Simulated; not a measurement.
# ZrK2B2O6, PBEsol: a self-consistent calculation at fixed positions

Program: an electronic-structure code (development build), plane waves with its own PAW datasets. The cell is a slab in vacuum. It was generated, and needn't be a real material.

## Input

Lengths are in Å, energies in eV and positions fractional. Keys for the starting density, mixing and convergence are left out.

```yaml
crystal:
  lattice:
    - [6.567394, 0.0, 0.0]
    - [-2.014975, 4.776843, 0.0]
    - [0.0, 0.0, 18.72222871]
  atoms:
    - { symbol: Zr, position: [0.978906, 0.040802, 0.411599] }
    - { symbol: K, position: [0.574062, 0.332302, 0.45563077] }
    - { symbol: K, position: [0.202821, 0.157996, 0.588401] }
    - { symbol: B, position: [0.10359, 0.605293, 0.50528522] }
    - { symbol: B, position: [0.634626, 0.869095, 0.5475125] }
    - { symbol: O, position: [0.133844, 0.41932, 0.46252433] }
    - { symbol: O, position: [0.13586, 0.830826, 0.46143105] }
    - { symbol: O, position: [0.042448, 0.586185, 0.57702383] }
    - { symbol: O, position: [0.63209, 0.658744, 0.58244127] }
    - { symbol: O, position: [0.642212, 0.10587, 0.58735193] }
    - { symbol: O, position: [0.712339, 0.938817, 0.47101951] }
kpoints:
  mp_grid: { grid: [3, 4, 1], shift: [0.0, 0.5, 0.0] }
magnetization:
  spin_polarized: false
scf:
  occupations: { method: fermi_dirac }
hamiltonian:
  pseudopotentials: { kind: paw }
  xc: pbesol
basis:
  ecutwfc: 420
efield:
  axis: 3
  dipole_correction: true
```

## Result

- Free energy: -10834.1181 eV per cell, -984.9198 eV per atom (its zero depends on the PAW datasets)
- Energy extrapolated to zero smearing: -10834.0226 eV per cell
- Valence electrons: 72
- k-points at the start of the run: 6
- Spin: not polarised

Electrons near each atom are the smooth valence density's integral over a sphere (radii in Å: Zr 1.40, K 1.40, B 1.15, O 0.95). The spheres may overlap, only waves up to 11 Å⁻¹ are summed, and the values aren't ionic charges.

| Atom | Electrons |
|---|---|
| Zr 1 | 10.30 |
| K 2 | 7.86 |
| K 3 | 7.83 |
| B 4 | 5.49 |
| B 5 | 5.21 |
| O 6 | 5.88 |
| O 7 | 5.85 |
| O 8 | 5.67 |
| O 9 | 5.78 |
| O 10 | 5.59 |
| O 11 | 5.76 |

Long-wave Fourier components of the smooth valence density, as its integral over the cell times exp(-iG·r), in electrons:

| h k l | d, Å | Re | Im |
|---|---|---|---|
| 0 0 1 | 18.722 | -64.6 | 2.15 |
| 0 0 2 | 9.361 | 45.3 | -3.01 |
| 0 0 3 | 6.241 | -21.0 | 1.28 |
| 1 0 0 | 6.051 | 9.57 | 2.08 |
| 1 0 1 | 5.758 | -8.20 | -6.87 |
| 1 0 -1 | 5.758 | -8.25 | 3.32 |
| 1 0 2 | 5.082 | 5.07 | 9.14 |
| 1 0 -2 | 5.082 | 4.62 | -7.11 |
| 0 1 0 | 4.777 | 7.83 | -2.82 |
| 1 -1 0 | 4.754 | 5.39 | 2.73 |
| 0 0 4 | 4.681 | -0.98 | 3.48 |
| 0 1 1 | 4.629 | -7.40 | -0.99 |
| 0 1 -1 | 4.629 | -5.19 | 5.02 |
| 1 -1 1 | 4.608 | -3.01 | -5.23 |

This state isn't known to be the ground state.
